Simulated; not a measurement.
# F6Cr2K2, r2SCANh: a self-consistent calculation at fixed positions

Program: an electronic-structure code (development build), plane waves with its own PAW datasets. The cell is strained, with displaced atoms. It was generated, and needn't be a real material.

## Input

Lengths are in Å, energies in eV and positions fractional. Keys for the starting density, mixing and convergence are left out.

```yaml
crystal:
  lattice:
    - [-3.023879, 3.016687, 3.970698]
    - [3.024671, -3.033488, 3.983971]
    - [3.028945, 3.038554, -3.983374]
  atoms:
    - { symbol: F, position: [0.74866, 0.255968, 0.49537] }
    - { symbol: F, position: [0.252098, 0.750806, 0.504372] }
    - { symbol: Cr, position: [0.498668, 0.000305, 0.496662] }
    - { symbol: Cr, position: [0.00032, 0.494961, 0.501977] }
    - { symbol: K, position: [0.244644, 0.231057, 0.988361] }
    - { symbol: K, position: [0.745978, 0.731217, 0.988278] }
    - { symbol: F, position: [0.732576, 0.222494, 0.963878] }
    - { symbol: F, position: [0.24408, 0.271903, 0.506066] }
    - { symbol: F, position: [0.267778, 0.756169, 0.030075] }
    - { symbol: F, position: [0.777767, 0.724389, 0.495] }
kpoints:
  mp_grid: { grid: [2, 2, 3], shift: [0, 0, 0] }
magnetization:
  spin_polarized: false
scf:
  occupations: { method: fermi_dirac }
hamiltonian:
  pseudopotentials: { kind: paw }
  xc: r2scanh
basis:
  ecutwfc: 500
```

## Result

The hybrid ran on the mesh above. Its free energy and density were then corrected to a 4×4×4 mesh, by adding the change that an r2SCAN run showed between the two meshes.

- Free energy: -14711.7113 eV per cell, -1471.1711 eV per atom (its zero depends on the PAW datasets)
- Valence electrons: 88
- k-points at the start of the run: 8
- Spin: not polarised

Electrons near each atom are the smooth valence density's integral over a sphere (radii in Å: F 0.96, Cr 1.40, K 1.40). The spheres may overlap, only waves up to 11 Å⁻¹ are summed, and the values aren't ionic charges.

| Atom | Electrons |
|---|---|
| F 1 | 6.79 |
| F 2 | 6.78 |
| Cr 3 | 13.37 |
| Cr 4 | 13.58 |
| K 5 | 7.81 |
| K 6 | 7.81 |
| F 7 | 6.75 |
| F 8 | 6.75 |
| F 9 | 6.75 |
| F 10 | 6.76 |

Long-wave Fourier components of the smooth valence density, as its integral over the cell times exp(-iG·r), in electrons:

| h k l | d, Å | Re | Im |
|---|---|---|---|
| 0 1 -1 | 4.828 | 0.75 | 0.71 |
| 0 1 0 | 4.818 | -0.77 | -0.30 |
| 1 0 -1 | 4.817 | -0.76 | -0.15 |
| 1 0 0 | 4.808 | -0.17 | -0.22 |
| 0 0 1 | 4.285 | -22.1 | 1.13 |
| 1 -1 0 | 4.277 | -22.3 | -1.26 |
| 1 1 -1 | 3.977 | 21.6 | -0.42 |
| 1 -1 1 | 3.028 | 18.3 | 1.38 |
| 1 -1 -1 | 3.027 | 18.4 | 0.04 |
| 1 1 -2 | 2.919 | -17.5 | 0.38 |
| 0 2 -1 | 2.917 | -17.4 | -3.51 |
| 1 1 0 | 2.911 | -17.4 | -0.71 |
| 2 0 -1 | 2.908 | -17.8 | -1.15 |
| 0 1 -2 | 2.568 | -4.56 | -0.94 |

This state isn't known to be the ground state.
